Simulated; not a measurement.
# SrFeO2, a composed functional: a self-consistent calculation at fixed positions

Program: an electronic-structure code (development build), plane waves with its own PAW datasets. The cell matches entry 4124111 of the Crystallography Open Database, at 0.963 times its volume per atom.

## Input

Lengths are in Å, energies in eV and positions fractional. Keys for the starting density, mixing and convergence are left out.

```yaml
crystal:
  lattice:
    - [3.94119931, 0.0, 0.0]
    - [0.0, 3.94119931, 0.0]
    - [0.0, 0.0, 3.43139028]
  atoms:
    - { symbol: Sr, position: [0.5, 0.5, 0.5], spin: 0.0 }
    - { symbol: Fe, position: [0.0, 0.0, 0.0], spin: 4.0 }
    - { symbol: O, position: [0.5, 0.0, 0.0], spin: 0.0 }
    - { symbol: O, position: [0.0, 0.5, 0.0], spin: 0.0 }
kpoints:
  mp_grid: { grid: [3, 3, 3], shift: [0, 0, 0] }
magnetization:
  spin_polarized: true
scf:
  occupations: { method: gaussian, width: 0.0142 }
hamiltonian:
  pseudopotentials: { kind: paw }
  xc: { exchange: pbesol, correlation: pbesol, exx: { coeff: 0.409 } }
basis:
  ecutwfc: 420
```

## Result

The hybrid ran on the mesh above. Its free energy and density were then corrected to a 5×5×5 mesh, by adding the change that a PBEsol run showed between the two meshes.

- Free energy: -9114.3273 eV per cell, -2278.5818 eV per atom (its zero depends on the PAW datasets)
- Valence electrons: 38
- k-points at the start of the run: 6
- Spin: collinear
- Total spin moment of the cell: about 3.9 μB

Electrons near each atom are the smooth valence density's integral over a sphere (radii in Å: Sr 1.40, Fe 1.40, O 0.95). The spheres may overlap, only waves up to 11 Å⁻¹ are summed, and the values aren't ionic charges. The spin moments are the program's own, from other spheres that don't overlap.

| Atom | Electrons | Spin moment, μB |
|---|---|---|
| Sr 1 | 8.12 | -0.01 |
| Fe 2 | 15.82 | 3.51 |
| O 3 | 5.78 | 0.14 |
| O 4 | 5.78 | 0.14 |

Long-wave Fourier components of the smooth valence density, as its integral over the cell times exp(-iG·r), in electrons:

| h k l | d, Å | Re | Im |
|---|---|---|---|
| 0 1 0 | 3.941 | 6.61 | 0.00 |
| 1 0 0 | 3.941 | 6.61 | 0.00 |
| 0 0 1 | 3.431 | 16.6 | 0.00 |
| 1 1 0 | 2.787 | 6.36 | 0.00 |
| 1 -1 0 | 2.787 | 6.36 | 0.00 |
| 0 1 1 | 2.588 | 14.1 | 0.00 |
| 0 1 -1 | 2.588 | 14.1 | 0.00 |
| 1 0 1 | 2.588 | 14.1 | 0.00 |
| 1 0 -1 | 2.588 | 14.1 | 0.00 |
| 1 1 1 | 2.163 | -0.51 | 0.00 |
| 1 1 -1 | 2.163 | -0.51 | 0.00 |
| 1 -1 1 | 2.163 | -0.51 | 0.00 |
| 1 -1 -1 | 2.163 | -0.51 | 0.00 |
| 0 2 0 | 1.971 | 16.6 | 0.00 |

This state isn't known to be the ground state.
